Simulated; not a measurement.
# SiCs2Te6, a composed functional: a self-consistent calculation at fixed positions

Program: an electronic-structure code (development build), plane waves with its own PAW datasets. The cell is a known structure type with other elements put in, at an estimated volume. It was generated, and needn't be a real material.

## Input

Lengths are in Å, energies in eV and positions fractional. Keys for the starting density, mixing and convergence are left out.

```yaml
crystal:
  lattice:
    - [0.0, 5.436965, 5.436965]
    - [5.436965, 0.0, 5.436965]
    - [5.436965, 5.436965, 0.0]
  atoms:
    - { symbol: Si, position: [0.0, 0.0, 0.0] }
    - { symbol: Cs, position: [0.25, 0.25, 0.25] }
    - { symbol: Cs, position: [0.75, 0.75, 0.75] }
    - { symbol: Te, position: [0.79, 0.21, 0.21] }
    - { symbol: Te, position: [0.21, 0.79, 0.21] }
    - { symbol: Te, position: [0.21, 0.79, 0.79] }
    - { symbol: Te, position: [0.79, 0.21, 0.79] }
    - { symbol: Te, position: [0.21, 0.21, 0.79] }
    - { symbol: Te, position: [0.79, 0.79, 0.21] }
kpoints:
  mp_grid: { grid: [2, 2, 2], shift: [0, 0, 0] }
magnetization:
  spin_polarized: false
scf:
  occupations: { method: fermi_dirac, width: 0.0111 }
hamiltonian:
  pseudopotentials: { kind: paw }
  xc:
    exchange: pbe
    correlation: pbe
    exx: [{ coeff: 0.383, omega: 0.415 }, { coeff: 0.095 }]
basis:
  ecutwfc: 420
```

## Result

The hybrid ran on the mesh above. Its free energy and density were then corrected to a 3×3×3 mesh, by adding the change that a PBE run showed between the two meshes.

- Free energy: -53906.9803 eV per cell, -5989.6645 eV per atom (its zero depends on the PAW datasets)
- Valence electrons: 118
- k-points at the start of the run: 3
- Spin: not polarised

Electrons near each atom are the smooth valence density's integral over a sphere (radii in Å: Si 1.40, Cs 1.40, Te 1.40). The spheres may overlap, only waves up to 11 Å⁻¹ are summed, and the values aren't ionic charges.

| Atom | Electrons |
|---|---|
| Si 1 | 5.24 |
| Cs 2 | 6.72 |
| Cs 3 | 6.72 |
| Te 4 | 14.23 |
| Te 5 | 14.23 |
| Te 6 | 14.23 |
| Te 7 | 14.23 |
| Te 8 | 14.23 |
| Te 9 | 14.23 |

Long-wave Fourier components of the smooth valence density, as its integral over the cell times exp(-iG·r), in electrons:

| h k l | d, Å | Re | Im |
|---|---|---|---|
| 0 0 1 | 6.278 | 23.7 | 0.00 |
| 0 1 0 | 6.278 | 23.7 | 0.00 |
| 1 0 0 | 6.278 | 23.7 | 0.00 |
| 1 1 1 | 6.278 | 23.7 | 0.00 |
| 0 1 1 | 5.437 | 20.3 | 0.00 |
| 1 0 1 | 5.437 | 20.3 | 0.00 |
| 1 1 0 | 5.437 | 20.3 | 0.00 |
| 0 1 -1 | 3.845 | -6.16 | 0.00 |
| 1 0 -1 | 3.845 | -6.16 | 0.00 |
| 1 1 2 | 3.845 | -6.16 | 0.00 |
| 1 2 1 | 3.845 | -6.16 | 0.00 |
| 1 -1 0 | 3.845 | -6.16 | 0.00 |
| 2 1 1 | 3.845 | -6.16 | 0.00 |
| 0 1 2 | 3.279 | -2.37 | 0.00 |

This state isn't known to be the ground state.
